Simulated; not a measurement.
# Pt4Si4Yb2, PBE: a self-consistent calculation at fixed positions

Program: an electronic-structure code (development build), plane waves with its own PAW datasets. The cell matches entry 1538211 of the Crystallography Open Database, at 0.972 times its volume per atom.

## Input

Lengths are in Å, energies in eV and positions fractional. Keys for the starting density, mixing and convergence are left out.

```yaml
crystal:
  lattice:
    - [0.0, 4.08366998, 0.0]
    - [2.04183499, -2.04183499, 4.90835911]
    - [-4.08366998, 0.0, 9.81671823]
  atoms:
    - { symbol: Pt, position: [0.125, 0.25, 0.625], spin: 0.0 }
    - { symbol: Pt, position: [0.625, 0.25, 0.125], spin: 0.0 }
    - { symbol: Pt, position: [0.375, 0.75, 0.875], spin: 0.0 }
    - { symbol: Pt, position: [0.875, 0.75, 0.375], spin: 0.0 }
    - { symbol: Si, position: [0.1875, 0.375, 0.1875], spin: 0.0 }
    - { symbol: Si, position: [0.6875, 0.375, 0.6875], spin: 0.0 }
    - { symbol: Si, position: [0.3125, 0.625, 0.3125], spin: 0.0 }
    - { symbol: Si, position: [0.8125, 0.625, 0.8125], spin: 0.0 }
    - { symbol: Yb, position: [0.0, 0.0, 0.0], spin: 1.0 }
    - { symbol: Yb, position: [0.5, 0.0, 0.5], spin: -1.0 }
kpoints:
  mp_grid: { grid: [5, 5, 3], shift: [0.0, 0.5, 0.0] }
magnetization:
  spin_polarized: true
scf:
  occupations: { method: cold, width: 0.1892 }
hamiltonian:
  pseudopotentials: { kind: paw }
  xc: pbe
basis:
  ecutwfc: 420
```

## Result

- Free energy: -80233.8987 eV per cell, -8023.3899 eV per atom (its zero depends on the PAW datasets)
- Energy extrapolated to zero smearing: -80234.0011 eV per cell
- Valence electrons: 136
- k-points at the start of the run: 24
- Spin: collinear
- Total spin moment of the cell: about 0.0 μB

Electrons near each atom are the smooth valence density's integral over a sphere (radii in Å: Pt 1.40, Si 1.40, Yb 1.40). The spheres may overlap, only waves up to 11 Å⁻¹ are summed, and the values aren't ionic charges. The spin moments are the program's own, from other spheres that don't overlap.

| Atom | Electrons | Spin moment, μB |
|---|---|---|
| Pt 1 | 17.39 | 0.00 |
| Pt 2 | 17.39 | 0.00 |
| Pt 3 | 17.39 | 0.00 |
| Pt 4 | 17.39 | 0.00 |
| Si 5 | 4.03 | 0.00 |
| Si 6 | 4.03 | 0.00 |
| Si 7 | 4.03 | 0.00 |
| Si 8 | 4.03 | 0.00 |
| Yb 9 | 22.08 | 0.30 |
| Yb 10 | 22.08 | -0.30 |

Long-wave Fourier components of the smooth valence density, as its integral over the cell times exp(-iG·r), in electrons:

| h k l | d, Å | Re | Im |
|---|---|---|---|
| 0 1 2 | 4.908 | -18.2 | 0.00 |
| 0 0 2 | 3.770 | 31.9 | 0.00 |
| 1 0 1 | 3.770 | 31.9 | 0.00 |
| 1 -1 -1 | 3.770 | 31.9 | 0.00 |
| 0 1 0 | 3.770 | 31.9 | 0.00 |
| 1 0 -1 | 2.888 | -6.05 | 0.00 |
| 1 -1 1 | 2.888 | -6.05 | 0.00 |
| 0 1 4 | 2.554 | 31.2 | 0.00 |
| 1 1 3 | 2.554 | 31.2 | 0.00 |
| 1 -2 -3 | 2.554 | 31.2 | 0.00 |
| 0 2 2 | 2.554 | 31.2 | 0.00 |
| 1 0 3 | 2.489 | 64.3 | 0.00 |
| 1 -1 -3 | 2.489 | 64.3 | 0.00 |
| 1 1 1 | 2.489 | 64.3 | 0.00 |

This state isn't known to be the ground state.
